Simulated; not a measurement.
# Mg3Tl3Si4Au4, r2SCAN: a self-consistent calculation at fixed positions

Program: an electronic-structure code (development build), plane waves with its own PAW datasets. The cell is a stack of two films. It was generated, and needn't be a real material.

## Input

Lengths are in Å, energies in eV and positions fractional. Keys for the starting density, mixing and convergence are left out.

```yaml
crystal:
  lattice:
    - [4.214825, 0.028942, -0.041249]
    - [-0.024217, -3.533975, -0.044992]
    - [-0.205469, 0.267845, 20.847058]
  atoms:
    - { symbol: Mg, position: [0.695109, 0.935032, 0.124381] }
    - { symbol: Mg, position: [0.649673, 0.95618, 0.298805] }
    - { symbol: Mg, position: [0.7104, 0.933931, 0.45351] }
    - { symbol: Tl, position: [0.216243, 0.414945, 0.044181] }
    - { symbol: Tl, position: [0.234843, 0.456308, 0.202966] }
    - { symbol: Tl, position: [0.161748, 0.407416, 0.38037] }
    - { symbol: Si, position: [0.518431, 0.68483, 0.574882] }
    - { symbol: Si, position: [0.055255, 0.77989, 0.698928] }
    - { symbol: Si, position: [0.434752, 0.661857, 0.803569] }
    - { symbol: Si, position: [0.992424, 0.660963, 0.92425] }
    - { symbol: Au, position: [0.999531, 0.247426, 0.587018] }
    - { symbol: Au, position: [0.442886, 0.174868, 0.682497] }
    - { symbol: Au, position: [0.964585, 0.196, 0.819279] }
    - { symbol: Au, position: [0.523778, 0.151056, 0.918123] }
kpoints:
  mp_grid: { grid: [4, 5, 1], shift: [0.0, 0.5, 0.0] }
magnetization:
  spin_polarized: false
scf:
  occupations: { method: fermi_dirac }
  lower_state_search: "off"
hamiltonian:
  pseudopotentials: { kind: paw }
  xc: r2scan
basis:
  ecutwfc: 500
```

## Result

- Free energy: -95360.8123 eV per cell, -6811.4866 eV per atom (its zero depends on the PAW datasets)
- Energy extrapolated to zero smearing: -95360.7150 eV per cell
- Valence electrons: 161
- k-points at the start of the run: 11
- Spin: not polarised

Electrons near each atom are the smooth valence density's integral over a sphere (radii in Å: Mg 1.40, Tl 1.40, Si 1.40, Au 1.40). The spheres may overlap, only waves up to 11 Å⁻¹ are summed, and the values aren't ionic charges.

| Atom | Electrons |
|---|---|
| Mg 1 | 8.74 |
| Mg 2 | 8.72 |
| Mg 3 | 8.75 |
| Tl 4 | 11.30 |
| Tl 5 | 11.32 |
| Tl 6 | 11.34 |
| Si 7 | 3.05 |
| Si 8 | 3.45 |
| Si 9 | 3.04 |
| Si 10 | 3.07 |
| Au 11 | 17.90 |
| Au 12 | 18.07 |
| Au 13 | 17.92 |
| Au 14 | 17.88 |

Long-wave Fourier components of the smooth valence density, as its integral over the cell times exp(-iG·r), in electrons:

| h k l | d, Å | Re | Im |
|---|---|---|---|
| 0 0 1 | 20.839 | 1.80 | 20.4 |
| 0 0 2 | 10.419 | -6.17 | -0.03 |
| 0 0 3 | 6.946 | 2.44 | 9.56 |
| 0 0 4 | 5.210 | -25.8 | 2.49 |
| 1 0 0 | 4.214 | -0.94 | -5.04 |
| 0 0 5 | 4.168 | 4.26 | -6.77 |
| 1 0 -1 | 4.146 | -10.3 | -7.77 |
| 1 0 1 | 4.114 | -11.9 | -0.99 |
| 1 0 -2 | 3.934 | 12.5 | 5.48 |
| 1 0 2 | 3.880 | -7.71 | 3.16 |
| 1 0 -3 | 3.635 | -15.8 | -12.3 |
| 1 0 3 | 3.571 | -21.1 | -18.7 |
| 0 1 0 | 3.533 | 15.9 | -45.7 |
| 0 1 -1 | 3.498 | -31.5 | -13.9 |

This state isn't known to be the ground state.
